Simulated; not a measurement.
# Ni5Te, a composed functional: a self-consistent calculation at fixed positions

Program: an electronic-structure code (development build), plane waves with its own PAW datasets. The cell is a known structure type with other elements put in, at an estimated volume. It was generated, and needn't be a real material.

## Input

Lengths are in Å, energies in eV and positions fractional. Keys for the starting density, mixing and convergence are left out.

```yaml
crystal:
  lattice:
    - [2.4821045, 4.29912573, 0.0]
    - [-2.4821045, 4.29912573, 0.0]
    - [0.0, 0.0, 3.96632214]
  atoms:
    - { symbol: Ni, position: [0.3333, 0.3334, 0.0] }
    - { symbol: Ni, position: [0.6666, 0.6667, 0.0] }
    - { symbol: Te, position: [0.0, 0.0, 0.0] }
    - { symbol: Ni, position: [0.5, 0.5, 0.5] }
    - { symbol: Ni, position: [0.5, 0.0, 0.5] }
    - { symbol: Ni, position: [0.0, 0.5, 0.5] }
kpoints:
  mp_grid: { grid: [4, 4, 5], shift: [0.0, 0.0, 0.0] }
magnetization:
  spin_polarized: false
scf:
  occupations: { method: fermi_dirac }
  lower_state_search: "off"
hamiltonian:
  pseudopotentials: { kind: paw }
  xc: { exchange: r2scan, correlation: pbe }
basis:
  ecutwfc: 500
```

## Result

- Free energy: -36215.3687 eV per cell, -6035.8948 eV per atom (its zero depends on the PAW datasets)
- Energy extrapolated to zero smearing: -36215.2156 eV per cell
- Valence electrons: 106
- k-points at the start of the run: 21
- Spin: not polarised

Electrons near each atom are the smooth valence density's integral over a sphere (radii in Å: Ni 1.38, Te 1.40). The spheres may overlap, only waves up to 11 Å⁻¹ are summed, and the values aren't ionic charges.

| Atom | Electrons |
|---|---|
| Ni 1 | 17.78 |
| Ni 2 | 17.78 |
| Te 3 | 13.91 |
| Ni 4 | 17.75 |
| Ni 5 | 17.75 |
| Ni 6 | 17.75 |

Long-wave Fourier components of the smooth valence density, as its integral over the cell times exp(-iG·r), in electrons:

| h k l | d, Å | Re | Im |
|---|---|---|---|
| 0 1 0 | 4.299 | -19.2 | 0.00 |
| 1 0 0 | 4.299 | -19.2 | 0.00 |
| 1 1 0 | 4.299 | -19.2 | 0.00 |
| 0 0 1 | 3.966 | -3.84 | 0.00 |
| 0 1 1 | 2.915 | 9.07 | 0.00 |
| 0 1 -1 | 2.915 | 9.07 | 0.00 |
| 1 0 1 | 2.915 | 9.07 | 0.00 |
| 1 0 -1 | 2.915 | 9.07 | 0.00 |
| 1 1 1 | 2.915 | 9.07 | 0.00 |
| 1 1 -1 | 2.915 | 9.07 | 0.00 |
| 1 -1 0 | 2.482 | 20.0 | 0.02 |
| 1 2 0 | 2.482 | 20.0 | -0.01 |
| 2 1 0 | 2.482 | 20.0 | 0.01 |
| 0 2 0 | 2.150 | 28.7 | 0.01 |

This state isn't known to be the ground state.
